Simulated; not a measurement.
# I6Cs2Pt, Hartree-Fock: a self-consistent calculation at fixed positions

Program: an electronic-structure code (development build), plane waves with its own PAW datasets. The cell matches entry 1530777 of the Crystallography Open Database, at 1.017 times its volume per atom.

## Input

Lengths are in Å, energies in eV and positions fractional. Keys for the starting density, mixing and convergence are left out.

```yaml
crystal:
  lattice:
    - [0.0, 5.712304, 5.712304]
    - [5.712304, 0.0, 5.712304]
    - [5.712304, 5.712304, 0.0]
  atoms:
    - { symbol: I, position: [0.7647, 0.2353, 0.2353] }
    - { symbol: I, position: [0.2353, 0.7647, 0.2353] }
    - { symbol: I, position: [0.2353, 0.7647, 0.7647] }
    - { symbol: I, position: [0.7647, 0.2353, 0.7647] }
    - { symbol: I, position: [0.2353, 0.2353, 0.7647] }
    - { symbol: I, position: [0.7647, 0.7647, 0.2353] }
    - { symbol: Cs, position: [0.25, 0.25, 0.25] }
    - { symbol: Cs, position: [0.75, 0.75, 0.75] }
    - { symbol: Pt, position: [0.0, 0.0, 0.0] }
kpoints:
  mp_grid: { grid: [2, 2, 2], shift: [0, 0, 0] }
magnetization:
  spin_polarized: false
scf:
  occupations: { method: fermi_dirac }
hamiltonian:
  pseudopotentials: { kind: paw }
  xc: hf
basis:
  ecutwfc: 420
```

## Result

The hybrid ran on the mesh above. Its free energy and density were then corrected to a 3×3×3 mesh, by adding the change that a PBE run showed between the two meshes.

- Free energy: -68313.5554 eV per cell, -7590.3950 eV per atom (its zero depends on the PAW datasets)
- Valence electrons: 138
- k-points at the start of the run: 3
- Spin: not polarised

Electrons near each atom are the smooth valence density's integral over a sphere (radii in Å: I 1.40, Cs 1.40, Pt 1.40). The spheres may overlap, only waves up to 11 Å⁻¹ are summed, and the values aren't ionic charges.

| Atom | Electrons |
|---|---|
| I 1 | 15.10 |
| I 2 | 15.10 |
| I 3 | 15.10 |
| I 4 | 15.10 |
| I 5 | 15.10 |
| I 6 | 15.10 |
| Cs 7 | 6.66 |
| Cs 8 | 6.66 |
| Pt 9 | 16.88 |

Long-wave Fourier components of the smooth valence density, as its integral over the cell times exp(-iG·r), in electrons:

| h k l | d, Å | Re | Im |
|---|---|---|---|
| 0 0 1 | 6.596 | 24.3 | 0.00 |
| 0 1 0 | 6.596 | 24.3 | 0.00 |
| 1 0 0 | 6.596 | 24.3 | 0.00 |
| 1 1 1 | 6.596 | 24.3 | 0.00 |
| 0 1 1 | 5.712 | 31.9 | 0.00 |
| 1 0 1 | 5.712 | 31.9 | 0.00 |
| 1 1 0 | 5.712 | 31.9 | 0.00 |
| 0 1 -1 | 4.039 | -1.76 | 0.00 |
| 1 0 -1 | 4.039 | -1.76 | 0.00 |
| 1 1 2 | 4.039 | -1.76 | 0.00 |
| 1 2 1 | 4.039 | -1.76 | 0.00 |
| 1 -1 0 | 4.039 | -1.76 | 0.00 |
| 2 1 1 | 4.039 | -1.76 | 0.00 |
| 0 1 2 | 3.445 | 10.1 | 0.00 |

This state isn't known to be the ground state.
